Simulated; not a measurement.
# Ni4Zn2Br8, r2SCAN: a self-consistent calculation at fixed positions

Program: an electronic-structure code (development build), plane waves with its own PAW datasets. The cell is a known structure type with other elements put in, at an estimated volume. It was generated, and needn't be a real material.

## Input

Lengths are in Å, energies in eV and positions fractional. Keys for the starting density, mixing and convergence are left out.

```yaml
crystal:
  lattice:
    - [6.744805, 0.0, 0.0]
    - [0.0, 7.017731, 0.0]
    - [2.527748, 0.0, 7.802544]
  atoms:
    - { symbol: Ni, position: [0.25638, 0.52333, 0.43317] }
    - { symbol: Ni, position: [0.74362, 0.02333, 0.56683] }
    - { symbol: Zn, position: [0.7813, 0.4725, 0.7976] }
    - { symbol: Zn, position: [0.2187, 0.9725, 0.2024] }
    - { symbol: Br, position: [0.0182, 0.2464, 0.2562] }
    - { symbol: Br, position: [0.9818, 0.7464, 0.7438] }
    - { symbol: Br, position: [0.035, 0.2356, 0.7275] }
    - { symbol: Br, position: [0.965, 0.7356, 0.2725] }
    - { symbol: Ni, position: [0.2269, 0.5125, 0.94563] }
    - { symbol: Ni, position: [0.7731, 0.0125, 0.05437] }
    - { symbol: Br, position: [0.5837, 0.4523, 0.6199] }
    - { symbol: Br, position: [0.4163, 0.9523, 0.3801] }
    - { symbol: Br, position: [0.5953, 0.4447, 0.0832] }
    - { symbol: Br, position: [0.4047, 0.9447, 0.9168] }
kpoints:
  mp_grid: { grid: [3, 3, 3], shift: [0.0, 0.5, 0.5] }
magnetization:
  spin_polarized: false
scf:
  occupations: { method: fermi_dirac, width: 0.0432 }
  lower_state_search: "off"
hamiltonian:
  pseudopotentials: { kind: paw }
  xc: r2scan
basis:
  ecutwfc: 500
```

## Result

- Free energy: -52372.8824 eV per cell, -3740.9202 eV per atom (its zero depends on the PAW datasets)
- Energy extrapolated to zero smearing: -52372.7413 eV per cell
- Valence electrons: 152
- k-points at the start of the run: 10
- Spin: not polarised

Electrons near each atom are the smooth valence density's integral over a sphere (radii in Å: Ni 1.38, Zn 1.40, Br 1.40). The spheres may overlap, only waves up to 11 Å⁻¹ are summed, and the values aren't ionic charges.

| Atom | Electrons |
|---|---|
| Ni 1 | 16.76 |
| Ni 2 | 16.76 |
| Zn 3 | 11.71 |
| Zn 4 | 11.71 |
| Br 5 | 6.12 |
| Br 6 | 6.12 |
| Br 7 | 6.12 |
| Br 8 | 6.12 |
| Ni 9 | 16.76 |
| Ni 10 | 16.76 |
| Br 11 | 6.14 |
| Br 12 | 6.14 |
| Br 13 | 6.12 |
| Br 14 | 6.12 |

Long-wave Fourier components of the smooth valence density, as its integral over the cell times exp(-iG·r), in electrons:

| h k l | d, Å | Re | Im |
|---|---|---|---|
| 0 0 1 | 7.803 | 7.08 | 0.00 |
| 1 0 0 | 6.417 | 10.9 | 0.00 |
| 1 0 1 | 5.934 | -18.0 | 0.00 |
| 0 1 1 | 5.218 | 4.69 | -18.5 |
| 0 1 -1 | 5.218 | -4.69 | 18.5 |
| 1 1 0 | 4.736 | 10.5 | 32.6 |
| 1 -1 0 | 4.736 | -10.5 | 32.6 |
| 1 1 1 | 4.531 | -0.20 | -9.18 |
| 1 -1 1 | 4.531 | 0.20 | -9.18 |
| 1 0 -1 | 4.343 | 24.3 | 0.00 |
| 1 0 2 | 3.911 | 18.0 | 0.00 |
| 0 0 2 | 3.901 | 16.1 | 0.00 |
| 1 1 -1 | 3.693 | -0.03 | -1.90 |
| 1 -1 -1 | 3.693 | 0.03 | -1.90 |

This state isn't known to be the ground state.
